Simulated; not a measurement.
# Ge2S2K2, PBE: a self-consistent calculation at fixed positions

Program: an electronic-structure code (development build), plane waves with its own PAW datasets. The cell is a known structure type with other elements put in, at an estimated volume. It was generated, and needn't be a real material.

## Input

Lengths are in Å, energies in eV and positions fractional. Keys for the starting density, mixing and convergence are left out.

```yaml
crystal:
  lattice:
    - [4.108523, 0.0, 0.0]
    - [0.0, 4.108523, 0.0]
    - [0.0, 0.0, 8.953328]
  atoms:
    - { symbol: Ge, position: [0.0, 0.5, 0.632] }
    - { symbol: Ge, position: [0.5, 0.0, 0.368] }
    - { symbol: S, position: [0.0, 0.0, 0.0] }
    - { symbol: S, position: [0.5, 0.5, 0.0] }
    - { symbol: K, position: [0.0, 0.5, 0.2888] }
    - { symbol: K, position: [0.5, 0.0, 0.7112] }
kpoints:
  mp_grid: { grid: [5, 5, 2], shift: [0.5, 0.5, 0.0] }
magnetization:
  spin_polarized: false
scf:
  occupations: { method: fermi_dirac, width: 0.0336 }
  lower_state_search: "off"
hamiltonian:
  pseudopotentials: { kind: paw }
  xc: pbe
basis:
  ecutwfc: 420
```

## Result

- Free energy: -13465.9208 eV per cell, -2244.3201 eV per atom (its zero depends on the PAW datasets)
- Energy extrapolated to zero smearing: -13465.9073 eV per cell
- Valence electrons: 58
- k-points at the start of the run: 12
- Spin: not polarised

Electrons near each atom are the smooth valence density's integral over a sphere (radii in Å: Ge 1.40, S 1.32, K 1.40). The spheres may overlap, only waves up to 11 Å⁻¹ are summed, and the values aren't ionic charges.

| Atom | Electrons |
|---|---|
| Ge 1 | 12.49 |
| Ge 2 | 12.49 |
| S 3 | 4.92 |
| S 4 | 4.92 |
| K 5 | 7.98 |
| K 6 | 7.98 |

Long-wave Fourier components of the smooth valence density, as its integral over the cell times exp(-iG·r), in electrons:

| h k l | d, Å | Re | Im |
|---|---|---|---|
| 0 0 1 | 8.953 | -10.9 | 0.00 |
| 0 0 2 | 4.477 | -5.32 | 0.00 |
| 0 1 1 | 3.734 | 0.00 | -4.17 |
| 0 1 -1 | 3.734 | 0.00 | 4.17 |
| 1 0 1 | 3.734 | 0.00 | 4.17 |
| 1 0 -1 | 3.734 | 0.00 | -4.17 |
| 0 1 2 | 3.027 | 0.00 | 14.4 |
| 0 1 -2 | 3.027 | 0.00 | -14.4 |
| 1 0 2 | 3.027 | 0.00 | -14.4 |
| 1 0 -2 | 3.027 | 0.00 | 14.4 |
| 0 0 3 | 2.984 | 26.5 | 0.00 |
| 1 1 0 | 2.905 | -23.6 | 0.00 |
| 1 -1 0 | 2.905 | -23.6 | 0.00 |
| 1 1 1 | 2.763 | 18.9 | 0.00 |

This state isn't known to be the ground state.
